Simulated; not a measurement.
# Ba2Ag2Bi2, r2SCAN: a self-consistent calculation at fixed positions

Program: an electronic-structure code (development build), plane waves with its own PAW datasets. The cell is a slab in vacuum. It was generated, and needn't be a real material.

## Input

Lengths are in Å, energies in eV and positions fractional. Keys for the starting density, mixing and convergence are left out.

```yaml
crystal:
  lattice:
    - [4.969457, 0.0, 0.0]
    - [0.006107, -9.173061, 0.0]
    - [0.0, 0.0, 19.76310882]
  atoms:
    - { symbol: Ba, position: [0.622588, 0.012561, 0.56047492] }
    - { symbol: Ba, position: [0.567356, 0.479522, 0.56990572] }
    - { symbol: Ag, position: [0.077679, 0.196267, 0.5058294] }
    - { symbol: Ag, position: [0.546186, 0.728601, 0.43483952] }
    - { symbol: Bi, position: [0.011605, 0.749355, 0.49746323] }
    - { symbol: Bi, position: [0.581346, 0.250037, 0.43009428] }
kpoints:
  mp_grid: { grid: [4, 2, 1], shift: [0.5, 0.0, 0.0] }
magnetization:
  spin_polarized: false
scf:
  occupations: { method: gaussian, width: 0.0308 }
  lower_state_search: "off"
hamiltonian:
  pseudopotentials: { kind: paw }
  xc: r2scan
efield:
  axis: 3
  dipole_correction: true
  amplitude: -0.117
basis:
  ecutwfc: 500
```

## Result

- Free energy: -51957.9581 eV per cell, -8659.6597 eV per atom (its zero depends on the PAW datasets)
- Energy extrapolated to zero smearing: -51957.9577 eV per cell
- Valence electrons: 88
- k-points at the start of the run: 4
- Spin: not polarised

Electrons near each atom are the smooth valence density's integral over a sphere (radii in Å: Ba 1.40, Ag 1.40, Bi 1.40). The spheres may overlap, only waves up to 11 Å⁻¹ are summed, and the values aren't ionic charges.

| Atom | Electrons |
|---|---|
| Ba 1 | 7.38 |
| Ba 2 | 7.32 |
| Ag 3 | 18.03 |
| Ag 4 | 17.99 |
| Bi 5 | 12.94 |
| Bi 6 | 12.83 |

Long-wave Fourier components of the smooth valence density, as its integral over the cell times exp(-iG·r), in electrons:

| h k l | d, Å | Re | Im |
|---|---|---|---|
| 0 0 1 | 19.763 | -82.0 | -5.74 |
| 0 0 2 | 9.882 | 65.9 | 10.5 |
| 0 1 0 | 9.173 | 3.59 | -0.85 |
| 0 1 1 | 8.320 | -1.27 | 1.60 |
| 0 1 -1 | 8.320 | -6.59 | 0.11 |
| 0 1 2 | 6.723 | -0.40 | -2.57 |
| 0 1 -2 | 6.723 | 9.99 | 0.55 |
| 0 0 3 | 6.588 | -44.8 | -13.1 |
| 0 1 3 | 5.351 | 1.57 | 3.93 |
| 0 1 -3 | 5.351 | -13.1 | -0.82 |
| 1 0 0 | 4.970 | -9.71 | 8.82 |
| 0 0 4 | 4.941 | 23.9 | 13.1 |
| 1 0 1 | 4.819 | 8.40 | -0.45 |
| 1 0 -1 | 4.819 | 4.67 | -13.9 |

This state isn't known to be the ground state.
